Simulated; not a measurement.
# N8Be4Si4Bi2O2I2, r2SCAN: a self-consistent calculation at fixed positions

Program: an electronic-structure code (development build), plane waves with its own PAW datasets. The cell is a stack of two films. It was generated, and needn't be a real material.

## Input

Lengths are in Å, energies in eV and positions fractional. Keys for the starting density, mixing and convergence are left out.

```yaml
crystal:
  lattice:
    - [4.400839, 0.01612, 0.003145]
    - [0.016683, 4.567861, 0.005795]
    - [0.011127, 0.019809, 15.615417]
  atoms:
    - { symbol: "N", position: [0.312945, 0.778468, 0.054326] }
    - { symbol: "N", position: [0.804445, 0.617958, 0.392446] }
    - { symbol: "N", position: [0.807737, 0.102518, 0.281628] }
    - { symbol: "N", position: [0.303759, 0.277827, 0.166913] }
    - { symbol: Be, position: [0.9221, 0.790824, 0.280911] }
    - { symbol: Be, position: [0.436438, 0.614032, 0.165206] }
    - { symbol: Be, position: [0.44207, 0.113133, 0.054979] }
    - { symbol: Be, position: [0.921103, 0.280868, 0.390287] }
    - { symbol: "N", position: [0.310349, 0.78785, 0.277163] }
    - { symbol: "N", position: [0.813301, 0.606409, 0.16828] }
    - { symbol: "N", position: [0.819619, 0.105277, 0.058696] }
    - { symbol: "N", position: [0.303694, 0.270735, 0.395092] }
    - { symbol: Si, position: [0.938984, 0.785758, 0.054782] }
    - { symbol: Si, position: [0.435856, 0.603075, 0.391662] }
    - { symbol: Si, position: [0.43033, 0.10949, 0.282272] }
    - { symbol: Si, position: [0.938421, 0.259568, 0.169995] }
    - { symbol: Bi, position: [0.528423, 0.165177, 0.662281] }
    - { symbol: Bi, position: [0.030769, 0.661251, 0.53092] }
    - { symbol: O, position: [0.514702, 0.65964, 0.597982] }
    - { symbol: O, position: [0.024476, 0.171901, 0.596747] }
    - { symbol: I, position: [0.510689, 0.156515, 0.922219] }
    - { symbol: I, position: [0.021972, 0.646989, 0.760384] }
kpoints:
  mp_grid: { grid: [4, 4, 2], shift: [0.0, 0.5, 0.5] }
magnetization:
  spin_polarized: false
scf:
  occupations: { method: fermi_dirac }
  lower_state_search: "off"
hamiltonian:
  pseudopotentials: { kind: paw }
  xc: r2scan
basis:
  ecutwfc: 500
```

## Result

- Free energy: -47026.6462 eV per cell, -2137.5748 eV per atom (its zero depends on the PAW datasets)
- Energy extrapolated to zero smearing: -47026.5294 eV per cell
- Valence electrons: 140
- k-points at the start of the run: 16
- Spin: not polarised

Electrons near each atom are the smooth valence density's integral over a sphere (radii in Å: N 1.02, Be 1.31, Si 1.40, Bi 1.40, O 0.95, I 1.40). The spheres may overlap, only waves up to 11 Å⁻¹ are summed, and the values aren't ionic charges.

| Atom | Electrons |
|---|---|
| N 1 | 5.09 |
| N 2 | 5.21 |
| N 3 | 5.34 |
| N 4 | 5.26 |
| Be 5 | 3.51 |
| Be 6 | 3.19 |
| Be 7 | 3.46 |
| Be 8 | 3.00 |
| N 9 | 5.28 |
| N 10 | 5.20 |
| N 11 | 5.28 |
| N 12 | 5.16 |
| Si 13 | 5.22 |
| Si 14 | 5.19 |
| Si 15 | 5.53 |
| Si 16 | 5.41 |
| Bi 17 | 12.43 |
| Bi 18 | 12.62 |
| O 19 | 5.57 |
| O 20 | 5.56 |
| I 21 | 15.17 |
| I 22 | 15.07 |

Long-wave Fourier components of the smooth valence density, as its integral over the cell times exp(-iG·r), in electrons:

| h k l | d, Å | Re | Im |
|---|---|---|---|
| 0 0 1 | 15.615 | -8.58 | 2.50 |
| 0 0 2 | 7.808 | -3.10 | -15.1 |
| 0 0 3 | 5.205 | 9.25 | 6.64 |
| 0 1 0 | 4.568 | -0.27 | -0.35 |
| 1 0 0 | 4.401 | 0.15 | -1.76 |
| 0 1 1 | 4.387 | 14.5 | -12.3 |
| 0 1 -1 | 4.381 | 14.7 | -9.39 |
| 1 0 1 | 4.237 | -12.6 | 2.50 |
| 1 0 -1 | 4.234 | -13.1 | 2.37 |
| 0 1 2 | 3.947 | 6.45 | -1.75 |
| 0 1 -2 | 3.938 | 0.94 | -2.70 |
| 0 0 4 | 3.904 | -4.81 | -1.08 |
| 1 0 2 | 3.836 | -4.42 | -6.70 |
| 1 0 -2 | 3.831 | -5.72 | 5.24 |

This state isn't known to be the ground state.
